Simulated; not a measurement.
# Br2Li2O4H8, PBE: a self-consistent calculation at fixed positions

Program: an electronic-structure code (development build), plane waves with its own PAW datasets. The cell is a slab in vacuum. It was generated, and needn't be a real material.

## Input

Lengths are in Å, energies in eV and positions fractional. Keys for the starting density, mixing and convergence are left out.

```yaml
crystal:
  lattice:
    - [5.286054, 0.0, 0.0]
    - [0.795167, -6.187401, 0.0]
    - [0.0, 0.0, 20.84428861]
  atoms:
    - { symbol: Br, position: [0.301513, 0.290096, 0.40803548] }
    - { symbol: Br, position: [0.117323, 0.136007, 0.59221444] }
    - { symbol: Li, position: [0.450475, 0.645578, 0.46939916] }
    - { symbol: Li, position: [0.960761, 0.789168, 0.53048977] }
    - { symbol: O, position: [0.285261, 0.602317, 0.54896109] }
    - { symbol: O, position: [0.122535, 0.82227, 0.44774174] }
    - { symbol: O, position: [0.810856, 0.509439, 0.50014149] }
    - { symbol: O, position: [0.617597, 0.934622, 0.50240528] }
    - { symbol: H, position: [0.336009, 0.677609, 0.59135956] }
    - { symbol: H, position: [0.082554, 0.746713, 0.40778557] }
    - { symbol: H, position: [0.965712, 0.45746, 0.46795652] }
    - { symbol: H, position: [0.457642, 0.961864, 0.52776846] }
    - { symbol: H, position: [0.839828, 0.404862, 0.53080184] }
    - { symbol: H, position: [0.57903, 0.024789, 0.47449797] }
    - { symbol: H, position: [0.28769, 0.466986, 0.56819075] }
    - { symbol: H, position: [0.119187, 0.96075, 0.43153487] }
kpoints:
  mp_grid: { grid: [4, 3, 1], shift: [0.0, 0.0, 0.0] }
magnetization:
  spin_polarized: false
scf:
  occupations: { method: fermi_dirac }
  lower_state_search: "off"
hamiltonian:
  pseudopotentials: { kind: paw }
  xc: pbe
efield:
  axis: 3
  dipole_correction: true
  amplitude: 0.203
basis:
  ecutwfc: 420
```

## Result

- Free energy: -8378.8691 eV per cell, -523.6793 eV per atom (its zero depends on the PAW datasets)
- Energy extrapolated to zero smearing: -8378.8691 eV per cell
- Valence electrons: 52
- k-points at the start of the run: 7
- Spin: not polarised

Electrons near each atom are the smooth valence density's integral over a sphere (radii in Å: Br 1.40, Li 1.40, O 0.95, H 0.66). The spheres may overlap, only waves up to 11 Å⁻¹ are summed, and the values aren't ionic charges.

| Atom | Electrons |
|---|---|
| Br 1 | 6.08 |
| Br 2 | 6.08 |
| Li 3 | 3.29 |
| Li 4 | 3.36 |
| O 5 | 6.00 |
| O 6 | 6.05 |
| O 7 | 5.99 |
| O 8 | 6.15 |
| H 9 | 0.85 |
| H 10 | 0.98 |
| H 11 | 0.81 |
| H 12 | 0.99 |
| H 13 | 1.21 |
| H 14 | 1.55 |
| H 15 | 1.14 |
| H 16 | 1.17 |

Long-wave Fourier components of the smooth valence density, as its integral over the cell times exp(-iG·r), in electrons:

| h k l | d, Å | Re | Im |
|---|---|---|---|
| 0 0 1 | 20.844 | -47.9 | -0.05 |
| 0 0 2 | 10.422 | 37.0 | 0.03 |
| 0 0 3 | 6.948 | -23.6 | 0.07 |
| 0 1 0 | 6.187 | -1.22 | 6.09 |
| 0 1 1 | 5.932 | 1.47 | -6.63 |
| 0 1 -1 | 5.932 | 1.50 | -7.61 |
| 0 1 2 | 5.320 | -2.21 | 9.29 |
| 0 1 -2 | 5.320 | -1.96 | 9.65 |
| 1 0 0 | 5.243 | 3.43 | -10.5 |
| 0 0 4 | 5.211 | 11.8 | -0.25 |
| 1 0 1 | 5.085 | -3.29 | 9.57 |
| 1 0 -1 | 5.085 | -2.27 | 6.82 |
| 1 0 2 | 4.684 | 1.83 | -4.12 |
| 1 0 -2 | 4.684 | 0.33 | -0.41 |

This state isn't known to be the ground state.
